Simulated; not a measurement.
# CdSnNa2Pb4, a composed functional: a self-consistent calculation at fixed positions

Program: an electronic-structure code (development build), plane waves with its own PAW datasets. The cell is disordered. It was generated, and needn't be a real material.

## Input

Lengths are in Å, energies in eV and positions fractional. Keys for the starting density, mixing and convergence are left out.

```yaml
crystal:
  lattice:
    - [5.54797, -0.718614, -0.083045]
    - [-0.930638, 6.611309, 0.150393]
    - [-1.502988, 0.920377, 7.734896]
  atoms:
    - { symbol: Cd, position: [0.266061, 0.475136, 0.530155] }
    - { symbol: Sn, position: [0.211705, 0.093996, 0.829107] }
    - { symbol: Na, position: [0.186089, 0.887842, 0.239236] }
    - { symbol: Na, position: [0.642275, 0.811811, 0.918686] }
    - { symbol: Pb, position: [0.731484, 0.242062, 0.204409] }
    - { symbol: Pb, position: [0.051417, 0.519189, 0.917383] }
    - { symbol: Pb, position: [0.81219, 0.800898, 0.537885] }
    - { symbol: Pb, position: [0.714927, 0.233138, 0.615914] }
kpoints:
  mp_grid: { grid: [4, 3, 3], shift: [0.5, 0.0, 0.5] }
magnetization:
  spin_polarized: false
scf:
  occupations: { method: fermi_dirac }
  lower_state_search: "off"
hamiltonian:
  pseudopotentials: { kind: paw }
  xc:
    exchange: { pbe: { weight: 1.0, kappa: 0.59, mu: 0.2524 } }
    correlation: { pbe: { weight: 1.0, beta: 0.0349 } }
basis:
  ecutwfc: 420
```

## Result

- Free energy: -65234.5042 eV per cell, -8154.3130 eV per atom (its zero depends on the PAW datasets)
- Energy extrapolated to zero smearing: -65234.4384 eV per cell
- Valence electrons: 108
- k-points at the start of the run: 18
- Spin: not polarised

Electrons near each atom are the smooth valence density's integral over a sphere (radii in Å: Cd 1.40, Sn 1.40, Na 1.40, Pb 1.40). The spheres may overlap, only waves up to 11 Å⁻¹ are summed, and the values aren't ionic charges.

| Atom | Electrons |
|---|---|
| Cd 1 | 18.65 |
| Sn 2 | 12.14 |
| Na 3 | 8.21 |
| Na 4 | 8.24 |
| Pb 5 | 11.94 |
| Pb 6 | 11.98 |
| Pb 7 | 11.97 |
| Pb 8 | 12.02 |

Long-wave Fourier components of the smooth valence density, as its integral over the cell times exp(-iG·r), in electrons:

| h k l | d, Å | Re | Im |
|---|---|---|---|
| 0 0 1 | 7.695 | -11.5 | 15.9 |
| 0 1 0 | 6.398 | -4.73 | -7.79 |
| 1 0 0 | 5.303 | 10.2 | -0.79 |
| 0 1 1 | 5.215 | 11.8 | -1.51 |
| 1 0 -1 | 4.795 | 0.00 | -3.37 |
| 0 1 -1 | 4.669 | 9.34 | 6.05 |
| 1 -1 0 | 4.668 | -6.99 | 7.68 |
| 1 -1 -1 | 4.505 | -3.49 | -22.8 |
| 1 0 1 | 4.035 | 8.84 | 1.43 |
| 0 0 2 | 3.847 | 11.9 | -2.80 |
| 1 1 0 | 3.674 | -2.09 | 15.1 |
| 1 -1 1 | 3.620 | -17.2 | 1.37 |
| 0 1 2 | 3.474 | -35.6 | 17.1 |
| 1 0 -2 | 3.426 | -15.0 | -6.21 |

This state isn't known to be the ground state.
